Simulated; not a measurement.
# HoAu2Ge2, PBE: a self-consistent calculation at fixed positions

Program: an electronic-structure code (development build), plane waves with its own PAW datasets. The cell is a known structure type with other elements put in, then strained and with its atoms displaced. It was generated, and needn't be a real material.

## Input

Lengths are in Å, energies in eV and positions fractional. Keys for the starting density, mixing and convergence are left out.

```yaml
crystal:
  lattice:
    - [-0.041623, 4.484807, -0.010766]
    - [4.46031, -0.041623, 0.019003]
    - [2.187403, 2.234023, -5.236368]
  atoms:
    - { symbol: Ho, position: [0.020165, 0.992051, 0.01592] }
    - { symbol: Au, position: [0.773667, 0.257375, 0.476087] }
    - { symbol: Au, position: [0.223456, 0.76977, 0.490893] }
    - { symbol: Ge, position: [0.358557, 0.369418, 0.233133] }
    - { symbol: Ge, position: [0.595101, 0.639923, 0.759039] }
kpoints:
  mp_grid: { grid: [5, 5, 4], shift: [0.5, 0.5, 0.0] }
magnetization:
  spin_polarized: false
scf:
  occupations: { method: fermi_dirac }
  lower_state_search: "off"
hamiltonian:
  pseudopotentials: { kind: paw }
  xc: pbe
basis:
  ecutwfc: 420
```

## Result

- Free energy: -46207.8393 eV per cell, -9241.5679 eV per atom (its zero depends on the PAW datasets)
- Energy extrapolated to zero smearing: -46207.4780 eV per cell
- Valence electrons: 87
- k-points at the start of the run: 51
- Spin: not polarised

Electrons near each atom are the smooth valence density's integral over a sphere (radii in Å: Ho 1.40, Au 1.40, Ge 1.40). The spheres may overlap, only waves up to 11 Å⁻¹ are summed, and the values aren't ionic charges.

| Atom | Electrons |
|---|---|
| Ho 1 | 18.85 |
| Au 2 | 17.95 |
| Au 3 | 17.96 |
| Ge 4 | 13.17 |
| Ge 5 | 13.02 |

Long-wave Fourier components of the smooth valence density, as its integral over the cell times exp(-iG·r), in electrons:

| h k l | d, Å | Re | Im |
|---|---|---|---|
| 0 0 1 | 5.240 | -12.3 | -5.05 |
| 1 0 1 | 4.130 | -3.74 | -6.83 |
| 0 1 0 | 4.116 | 2.41 | 1.16 |
| 1 0 0 | 4.116 | 4.20 | -4.42 |
| 0 1 1 | 4.091 | -4.38 | -0.78 |
| 1 -1 0 | 3.192 | 9.35 | -1.32 |
| 1 1 1 | 3.133 | 8.93 | -0.36 |
| 1 0 2 | 2.762 | 24.6 | -1.65 |
| 0 1 -1 | 2.761 | 25.5 | 1.21 |
| 1 0 -1 | 2.750 | 19.5 | 1.43 |
| 0 1 2 | 2.739 | 25.0 | -1.37 |
| 1 -1 1 | 2.737 | 32.6 | 0.59 |
| 1 -1 -1 | 2.715 | 36.6 | -0.66 |
| 1 1 0 | 2.692 | 33.0 | -2.63 |

This state isn't known to be the ground state.
